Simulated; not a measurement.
# Y2Cr2O8, PBE +U: a self-consistent calculation at fixed positions

Program: an electronic-structure code (development build), plane waves with its own PAW datasets. The cell matches entry 1008143 of the Crystallography Open Database, at 1.002 times its volume per atom.

## Input

Lengths are in Å, energies in eV and positions fractional. Keys for the starting density, mixing and convergence are left out.

```yaml
crystal:
  lattice:
    - [-3.55871527, 3.55871527, 3.12788655]
    - [3.55871527, -3.55871527, 3.12788655]
    - [3.55871527, 3.55871527, -3.12788655]
  atoms:
    - { symbol: "Y", position: [0.0, 0.0, 0.0] }
    - { symbol: "Y", position: [0.75, 0.25, 0.5] }
    - { symbol: Cr, position: [0.5, 0.5, 0.0], spin: 3.0 }
    - { symbol: Cr, position: [0.25, 0.75, 0.5], spin: 3.0 }
    - { symbol: O, position: [0.514, 0.332, 0.182] }
    - { symbol: O, position: [0.082, 0.4, 0.318] }
    - { symbol: O, position: [0.15, 0.332, 0.818] }
    - { symbol: O, position: [0.082, 0.764, 0.682] }
    - { symbol: O, position: [0.236, 0.918, 0.318] }
    - { symbol: O, position: [0.668, 0.486, 0.818] }
    - { symbol: O, position: [0.6, 0.918, 0.682] }
    - { symbol: O, position: [0.668, 0.85, 0.182] }
kpoints:
  mp_grid: { grid: [4, 4, 4], shift: [0.5, 0.5, 0.5] }
magnetization:
  spin_polarized: true
scf:
  occupations: { method: cold, width: 0.1225 }
hamiltonian:
  pseudopotentials: { kind: paw }
  xc: pbe
  hubbard:
    projectors: all-electron-ortho-atomic
    sites: [{ species: Cr, l: d, u_eff: 3.11 }]
basis:
  ecutwfc: 420
```

## Result

- Free energy: -18997.2427 eV per cell, -1583.1036 eV per atom (its zero depends on the PAW datasets)
- Energy extrapolated to zero smearing: -18997.2427 eV per cell
- Valence electrons: 98
- k-points at the start of the run: 32 (the crystal's symmetry wasn't imposed)
- Spin: collinear
- Total spin moment of the cell: about 2.0 μB

Electrons near each atom are the smooth valence density's integral over a sphere (radii in Å: Y 1.40, Cr 1.40, O 0.95). The spheres may overlap, only waves up to 11 Å⁻¹ are summed, and the values aren't ionic charges. The spin moments are the program's own, from other spheres that don't overlap.

| Atom | Electrons | Spin moment, μB |
|---|---|---|
| Y 1 | 8.87 | 0.01 |
| Y 2 | 8.87 | 0.01 |
| Cr 3 | 16.55 | 0.76 |
| Cr 4 | 16.55 | 0.76 |
| O 5 | 5.76 | -0.01 |
| O 6 | 5.76 | -0.01 |
| O 7 | 5.76 | -0.01 |
| O 8 | 5.76 | -0.01 |
| O 9 | 5.76 | -0.01 |
| O 10 | 5.76 | -0.01 |
| O 11 | 5.76 | -0.01 |
| O 12 | 5.76 | -0.01 |

Long-wave Fourier components of the smooth valence density, as its integral over the cell times exp(-iG·r), in electrons:

| h k l | d, Å | Re | Im |
|---|---|---|---|
| 0 1 0 | 4.699 | -5.79 | 5.79 |
| 0 1 -1 | 4.699 | -5.79 | -5.79 |
| 1 0 0 | 4.699 | -5.79 | -5.79 |
| 1 0 -1 | 4.699 | -5.79 | 5.79 |
| 1 -1 1 | 3.559 | 39.3 | 0.00 |
| 1 -1 -1 | 3.559 | 39.3 | 0.00 |
| 0 1 -2 | 2.837 | -11.0 | 10.9 |
| 1 0 1 | 2.837 | -11.0 | 10.9 |
| 0 1 1 | 2.837 | -11.0 | -10.9 |
| 1 0 -2 | 2.837 | -11.0 | -10.9 |
| 1 -2 0 | 2.837 | -10.9 | 11.0 |
| 1 -2 1 | 2.837 | -10.9 | -11.0 |
| 2 -1 0 | 2.837 | -10.9 | 11.0 |
| 2 -1 -1 | 2.837 | -10.9 | -11.0 |

This state isn't known to be the ground state.
